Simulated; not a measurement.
# Bi2O2I2Co6W2, a composed functional: a self-consistent calculation at fixed positions

Program: an electronic-structure code (development build), plane waves with its own PAW datasets. The cell is a stack of two films. It was generated, and needn't be a real material.

## Input

Lengths are in Å, energies in eV and positions fractional. Keys for the starting density, mixing and convergence are left out.

```yaml
crystal:
  lattice:
    - [8.939696, -0.069239, -0.225721]
    - [-0.031259, 3.965315, 0.058496]
    - [-0.176973, 0.101588, 7.046314]
  atoms:
    - { symbol: Bi, position: [0.334159, 0.838845, 0.141315] }
    - { symbol: Bi, position: [0.073434, 0.323173, 0.419825] }
    - { symbol: O, position: [0.232122, 0.806053, 0.404747] }
    - { symbol: O, position: [0.214747, 0.374132, 0.149134] }
    - { symbol: I, position: [0.864467, 0.837241, 0.140937] }
    - { symbol: I, position: [0.546172, 0.335934, 0.413252] }
    - { symbol: Co, position: [0.775585, 0.732333, 0.689579] }
    - { symbol: Co, position: [0.84806, 0.222694, 0.89363] }
    - { symbol: Co, position: [0.048477, 0.723758, 0.894246] }
    - { symbol: Co, position: [0.113466, 0.220475, 0.712295] }
    - { symbol: Co, position: [0.54395, 0.736578, 0.895506] }
    - { symbol: Co, position: [0.384615, 0.247888, 0.917857] }
    - { symbol: W, position: [0.287558, 0.745833, 0.707034] }
    - { symbol: W, position: [0.613499, 0.270281, 0.736518] }
kpoints:
  mp_grid: { grid: [2, 5, 3], shift: [0.5, 0.5, 0.0] }
magnetization:
  spin_polarized: false
scf:
  occupations: { method: fermi_dirac, width: 0.0487 }
  lower_state_search: "off"
hamiltonian:
  pseudopotentials: { kind: paw }
  xc:
    exchange: { pbe: { weight: 1.0, kappa: 0.741, mu: 0.1262 } }
    correlation: pbe
basis:
  ecutwfc: 420
```

## Result

- Free energy: -91438.3436 eV per cell, -6531.3103 eV per atom (its zero depends on the PAW datasets)
- Energy extrapolated to zero smearing: -91438.2742 eV per cell
- Valence electrons: 206
- k-points at the start of the run: 15
- Spin: not polarised

Electrons near each atom are the smooth valence density's integral over a sphere (radii in Å: Bi 1.40, O 0.95, I 1.40, Co 1.39, W 1.40). The spheres may overlap, only waves up to 11 Å⁻¹ are summed, and the values aren't ionic charges.

| Atom | Electrons |
|---|---|
| Bi 1 | 13.13 |
| Bi 2 | 13.06 |
| O 3 | 5.65 |
| O 4 | 5.59 |
| I 5 | 15.22 |
| I 6 | 15.31 |
| Co 7 | 16.63 |
| Co 8 | 16.99 |
| Co 9 | 16.63 |
| Co 10 | 17.33 |
| Co 11 | 17.10 |
| Co 12 | 17.20 |
| W 13 | 12.36 |
| W 14 | 12.95 |

Long-wave Fourier components of the smooth valence density, as its integral over the cell times exp(-iG·r), in electrons:

| h k l | d, Å | Re | Im |
|---|---|---|---|
| 1 0 0 | 8.931 | 1.86 | -9.54 |
| 0 0 1 | 7.037 | 29.9 | 48.1 |
| 1 0 -1 | 5.667 | 10.3 | 2.18 |
| 1 0 1 | 5.398 | -12.1 | 2.87 |
| 2 0 0 | 4.465 | 2.68 | -0.08 |
| 0 1 0 | 3.964 | -2.20 | 0.47 |
| 2 0 -1 | 3.859 | -8.98 | 38.3 |
| 2 0 1 | 3.688 | 21.2 | 34.7 |
| 1 -1 0 | 3.643 | 11.8 | -2.52 |
| 1 1 0 | 3.603 | -0.48 | 3.54 |
| 0 0 2 | 3.519 | -14.9 | 27.4 |
| 0 1 1 | 3.497 | 14.8 | 13.9 |
| 0 1 -1 | 3.412 | 7.80 | 18.2 |
| 1 0 -2 | 3.331 | -8.13 | 7.95 |

This state isn't known to be the ground state.
